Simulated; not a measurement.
# Pu2O4, PBE +U: a self-consistent calculation at fixed positions

Program: an electronic-structure code (development build), plane waves with its own PAW datasets. The cell is a known structure type with other elements put in, at an estimated volume. It was generated, and needn't be a real material.

## Input

Lengths are in Å, energies in eV and positions fractional. Keys for the starting density, mixing and convergence are left out.

```yaml
crystal:
  lattice:
    - [2.70424095, 2.70424095, 0.0]
    - [-2.70424095, 2.70424095, 0.0]
    - [0.0, 0.0, 5.40848191]
  atoms:
    - { symbol: Pu, position: [0.0, 0.0, 0.0], spin: 4.0 }
    - { symbol: Pu, position: [0.5, 0.5, 0.5], spin: 4.0 }
    - { symbol: O, position: [0.5, 0.0, 0.25] }
    - { symbol: O, position: [0.0, 0.5, 0.75] }
    - { symbol: O, position: [0.5, 0.0, 0.75] }
    - { symbol: O, position: [0.0, 0.5, 0.25] }
kpoints:
  mp_grid: { grid: [5, 5, 4], shift: [0.5, 0.5, 0.5] }
magnetization:
  spin_polarized: true
scf:
  occupations: { method: fermi_dirac, width: 0.0887 }
hamiltonian:
  pseudopotentials: { kind: paw }
  xc: pbe
  hubbard:
    projectors: all-electron-ortho-atomic
    sites: [{ species: Pu, l: f, u_eff: 2.96 }]
basis:
  ecutwfc: 420
```

## Result

- Free energy: -32419.4320 eV per cell, -5403.2387 eV per atom (its zero depends on the PAW datasets)
- Energy extrapolated to zero smearing: -32419.4318 eV per cell
- Valence electrons: 56
- k-points at the start of the run: 50 (the crystal's symmetry wasn't imposed)
- Spin: collinear
- Total spin moment of the cell: about 8.0 μB

Electrons near each atom are the smooth valence density's integral over a sphere (radii in Å: Pu 1.40, O 0.95). The spheres may overlap, only waves up to 11 Å⁻¹ are summed, and the values aren't ionic charges. The spin moments are the program's own, from other spheres that don't overlap.

| Atom | Electrons | Spin moment, μB |
|---|---|---|
| Pu 1 | 13.22 | 3.70 |
| Pu 2 | 13.22 | 3.70 |
| O 3 | 5.73 | -0.06 |
| O 4 | 5.73 | -0.06 |
| O 5 | 5.73 | -0.06 |
| O 6 | 5.73 | -0.06 |

Long-wave Fourier components of the smooth valence density, as the integral over the cell of the density times exp(-iG·r), in electrons:

| h k l | d, Å | Re | Im |
|---|---|---|---|
| 0 1 1 | 3.123 | 15.5 | 0.00 |
| 0 1 -1 | 3.123 | 15.5 | 0.00 |
| 1 0 1 | 3.123 | 15.5 | 0.00 |
| 1 0 -1 | 3.123 | 15.5 | 0.00 |
| 0 0 2 | 2.704 | -4.23 | 0.00 |
| 1 1 0 | 2.704 | -4.24 | 0.00 |
| 1 -1 0 | 2.704 | -4.24 | 0.00 |
| 1 1 2 | 1.912 | 17.4 | 0.00 |
| 1 1 -2 | 1.912 | 17.4 | 0.00 |
| 1 -1 2 | 1.912 | 17.4 | 0.00 |
| 1 -1 -2 | 1.912 | 17.4 | 0.00 |
| 0 2 0 | 1.912 | 17.4 | 0.00 |
| 2 0 0 | 1.912 | 17.4 | 0.00 |
| 1 2 0 | 1.710 | -0.07 | 0.00 |

This state isn't known to be the ground state. An open f shell has many self-consistent states, and a run often ends in a higher one.
